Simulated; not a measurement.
# MnSrLi2S4, PBEsol with spin-orbit coupling: a self-consistent calculation at fixed positions

Program: an electronic-structure code (development build), plane waves with its own PAW datasets. The cell is a known structure type with other elements put in, at an estimated volume. It was generated, and needn't be a real material.

## Input

Lengths are in Å, energies in eV and positions fractional. Keys for the starting density, mixing and convergence are left out.

```yaml
crystal:
  lattice:
    - [-3.216615, 3.216615, 3.824772]
    - [3.216615, -3.216615, 3.824772]
    - [3.216615, 3.216615, -3.824772]
  atoms:
    - { symbol: Mn, position: [0.0, 0.0, 0.0], spin: 4.5, spin_axis: [-0.77862, 0.30775, -0.54685] }
    - { symbol: Sr, position: [0.5, 0.5, 0.0] }
    - { symbol: Li, position: [0.25, 0.75, 0.5] }
    - { symbol: Li, position: [0.75, 0.25, 0.5] }
    - { symbol: S, position: [0.03526, 0.03526, 0.4132] }
    - { symbol: S, position: [0.96474, 0.37794, 0.0] }
    - { symbol: S, position: [0.62206, 0.62206, 0.5868] }
    - { symbol: S, position: [0.37794, 0.96474, 0.0] }
kpoints:
  mp_grid: { grid: [4, 4, 4], shift: [0.0, 0.0, 0.0] }
magnetization:
  noncollinear: true
  spin_orbit: true
scf:
  occupations: { method: fermi_dirac }
hamiltonian:
  pseudopotentials: { kind: paw_fr }
  xc: pbesol
basis:
  ecutwfc: 420
```

## Result

- Free energy: -11316.1022 eV per cell, -1414.5128 eV per atom (its zero depends on the PAW datasets)
- Energy extrapolated to zero smearing: -11316.0240 eV per cell
- Valence electrons: 55
- k-points at the start of the run: 64
- Spin: spinor wavefunctions
- Total spin moment of the cell: about (-0.1, 0.0, -3.0) μB

Electrons near each atom are the smooth valence density's integral over a sphere (radii in Å: Mn 1.40, Sr 1.40, Li 1.40, S 1.32). The spheres may overlap, only waves up to 11 Å⁻¹ are summed, and the values aren't ionic charges. The spin moments are the program's own, under a smooth weight round each atom that overlaps its neighbours', so an atom can show some of a neighbour's spin and they needn't add up to the total.

| Atom | Electrons | Spin moment (x, y, z), μB |
|---|---|---|
| Mn 1 | 14.48 | -0.08, 0.03, -2.79 |
| Sr 2 | 8.05 | 0.00, 0.00, -0.01 |
| Li 3 | 2.99 | 0.00, 0.00, -0.01 |
| Li 4 | 2.99 | 0.00, 0.00, -0.01 |
| S 5 | 5.33 | 0.00, 0.00, 0.01 |
| S 6 | 5.33 | 0.00, 0.00, 0.01 |
| S 7 | 5.33 | 0.00, 0.00, 0.01 |
| S 8 | 5.33 | 0.00, 0.00, 0.01 |

Long-wave Fourier components of the smooth valence density, as its integral over the cell times exp(-iG·r), in electrons:

| h k l | d, Å | Re | Im |
|---|---|---|---|
| 0 1 0 | 4.923 | 7.95 | 0.00 |
| 0 1 -1 | 4.923 | 7.95 | 0.00 |
| 1 0 0 | 4.923 | 7.95 | 0.00 |
| 1 0 -1 | 4.923 | 7.95 | 0.00 |
| 0 0 1 | 4.549 | 15.9 | 0.00 |
| 1 -1 0 | 4.549 | 15.9 | 0.00 |
| 1 1 -1 | 3.825 | 5.19 | 0.00 |
| 1 -1 -1 | 3.217 | 9.39 | 0.00 |
| 1 -1 1 | 3.217 | 9.39 | 0.00 |
| 0 2 -1 | 2.928 | 17.9 | 7.89 |
| 1 1 -2 | 2.928 | 17.9 | -7.89 |
| 2 0 -1 | 2.928 | 17.9 | 7.89 |
| 1 1 0 | 2.928 | 17.9 | -7.89 |
| 0 1 1 | 2.693 | 4.60 | -3.81 |

This state isn't known to be the ground state.
